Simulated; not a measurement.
# NbCsCl6, PBE: a self-consistent calculation at fixed positions

Program: an electronic-structure code (development build), plane waves with its own PAW datasets. The cell is a known structure type with other elements put in, at an estimated volume. It was generated, and needn't be a real material.

## Input

Lengths are in Å, energies in eV and positions fractional. Keys for the starting density, mixing and convergence are left out.

```yaml
crystal:
  lattice:
    - [0.0, 7.51376, 0.0]
    - [7.51376, 0.0, 0.0]
    - [3.75688, 3.75688, -5.732087]
  atoms:
    - { symbol: Nb, position: [0.0, 0.0, 0.0], spin: 1.0 }
    - { symbol: Cs, position: [0.5, 0.5, 0.0] }
    - { symbol: Cl, position: [0.244, 0.244, 0.0] }
    - { symbol: Cl, position: [0.244, 0.756, 0.0] }
    - { symbol: Cl, position: [0.756, 0.756, 0.0] }
    - { symbol: Cl, position: [0.756, 0.244, 0.0] }
    - { symbol: Cl, position: [0.216, 0.216, 0.568] }
    - { symbol: Cl, position: [0.784, 0.784, 0.432] }
kpoints:
  mp_grid: { grid: [3, 3, 3], shift: [0.0, 0.0, 0.5] }
magnetization:
  spin_polarized: true
scf:
  occupations: { method: fermi_dirac, width: 0.0269 }
hamiltonian:
  pseudopotentials: { kind: paw }
  xc: pbe
basis:
  ecutwfc: 420
```

## Result

- Free energy: -16708.3689 eV per cell, -2088.5461 eV per atom (its zero depends on the PAW datasets)
- Energy extrapolated to zero smearing: -16708.3689 eV per cell
- Valence electrons: 64
- k-points at the start of the run: 6
- Spin: collinear, with every site's spin moment under 0.01 μB

Electrons near each atom are the smooth valence density's integral over a sphere (radii in Å: Nb 1.40, Cs 1.40, Cl 1.28). The spheres may overlap, only waves up to 11 Å⁻¹ are summed, and the values aren't ionic charges.

| Atom | Electrons |
|---|---|
| Nb 1 | 10.78 |
| Cs 2 | 6.86 |
| Cl 3 | 6.19 |
| Cl 4 | 6.19 |
| Cl 5 | 6.19 |
| Cl 6 | 6.19 |
| Cl 7 | 6.15 |
| Cl 8 | 6.15 |

Long-wave Fourier components of the smooth valence density, as its integral over the cell times exp(-iG·r), in electrons:

| h k l | d, Å | Re | Im |
|---|---|---|---|
| 0 1 0 | 6.284 | 7.36 | 0.00 |
| 0 1 1 | 6.284 | 7.36 | 0.00 |
| 1 0 0 | 6.284 | 7.36 | 0.00 |
| 1 0 1 | 6.284 | 7.36 | 0.00 |
| 0 0 1 | 5.732 | 29.3 | 0.00 |
| 1 1 1 | 5.313 | 27.1 | 0.00 |
| 1 -1 0 | 5.313 | 27.1 | 0.00 |
| 1 1 0 | 3.897 | 4.35 | 0.00 |
| 1 1 2 | 3.897 | 4.35 | 0.00 |
| 1 -1 1 | 3.897 | 4.35 | 0.00 |
| 1 -1 -1 | 3.897 | 4.35 | 0.00 |
| 0 2 1 | 3.757 | 3.26 | 0.00 |
| 2 0 1 | 3.757 | 3.26 | 0.00 |
| 0 1 2 | 3.406 | -0.77 | 0.00 |

This state isn't known to be the ground state.
